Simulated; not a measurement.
# Se8Hf4, PBE: a self-consistent calculation at fixed positions

Program: an electronic-structure code (development build), plane waves with its own PAW datasets. The cell is a known structure type with other elements put in, at an estimated volume. It was generated, and needn't be a real material.

## Input

Lengths are in Å, energies in eV and positions fractional. Keys for the starting density, mixing and convergence are left out.

```yaml
crystal:
  lattice:
    - [7.002372, 0.0, 0.0]
    - [-1.771713, 6.644581, 0.0]
    - [-0.222139, -3.560954, 6.016042]
  atoms:
    - { symbol: Se, position: [0.7089, 0.4893, 0.1221] }
    - { symbol: Se, position: [0.2911, 0.5107, 0.8779] }
    - { symbol: Se, position: [0.2228, 0.4875, 0.36] }
    - { symbol: Se, position: [0.7772, 0.5125, 0.64] }
    - { symbol: Hf, position: [0.4937, 0.3038, 0.302] }
    - { symbol: Hf, position: [0.5063, 0.6962, 0.698] }
    - { symbol: Se, position: [0.222, 0.983, 0.362] }
    - { symbol: Se, position: [0.778, 0.017, 0.638] }
    - { symbol: Hf, position: [0.4943, 0.7474, 0.3027] }
    - { symbol: Hf, position: [0.5057, 0.2526, 0.6973] }
    - { symbol: Se, position: [0.7089, 0.9893, 0.1221] }
    - { symbol: Se, position: [0.2911, 0.0107, 0.8779] }
kpoints:
  mp_grid: { grid: [3, 3, 3], shift: [0.5, 0.0, 0.5] }
magnetization:
  spin_polarized: false
scf:
  occupations: { method: fermi_dirac, width: 0.0306 }
  lower_state_search: "off"
hamiltonian:
  pseudopotentials: { kind: paw }
  xc: pbe
basis:
  ecutwfc: 420
```

## Result

- Free energy: -106647.3217 eV per cell, -8887.2768 eV per atom (its zero depends on the PAW datasets)
- Energy extrapolated to zero smearing: -106647.3110 eV per cell
- Valence electrons: 232
- k-points at the start of the run: 14
- Spin: not polarised

Electrons near each atom are the smooth valence density's integral over a sphere (radii in Å: Se 1.40, Hf 1.40). The spheres may overlap, only waves up to 11 Å⁻¹ are summed, and the values aren't ionic charges.

| Atom | Electrons |
|---|---|
| Se 1 | 15.24 |
| Se 2 | 15.24 |
| Se 3 | 15.33 |
| Se 4 | 15.33 |
| Hf 5 | 24.37 |
| Hf 6 | 24.37 |
| Se 7 | 15.11 |
| Se 8 | 15.11 |
| Hf 9 | 24.31 |
| Hf 10 | 24.31 |
| Se 11 | 15.03 |
| Se 12 | 15.03 |

Long-wave Fourier components of the smooth valence density, as the integral over the cell of the density times exp(-iG·r), in electrons:

| h k l | d, Å | Re | Im |
|---|---|---|---|
| 1 0 0 | 6.649 | -98.9 | 0.00 |
| 0 0 1 | 6.016 | -25.3 | 0.00 |
| 0 1 -1 | 5.913 | 1.96 | 0.00 |
| 0 1 0 | 5.718 | -15.8 | 0.00 |
| 1 -1 0 | 5.214 | 15.0 | 0.00 |
| 1 0 -1 | 4.939 | 19.8 | 0.00 |
| 1 -1 1 | 4.765 | -1.53 | 0.00 |
| 1 1 -1 | 4.138 | -3.97 | 0.00 |
| 1 0 1 | 4.100 | 4.29 | 0.00 |
| 1 1 0 | 3.790 | 14.6 | 0.00 |
| 0 1 -2 | 3.495 | 13.4 | 0.00 |
| 1 -1 -1 | 3.434 | -6.60 | 0.00 |
| 0 1 1 | 3.374 | 6.52 | 0.00 |
| 2 -1 0 | 3.367 | -13.3 | 0.00 |

This state isn't known to be the ground state.
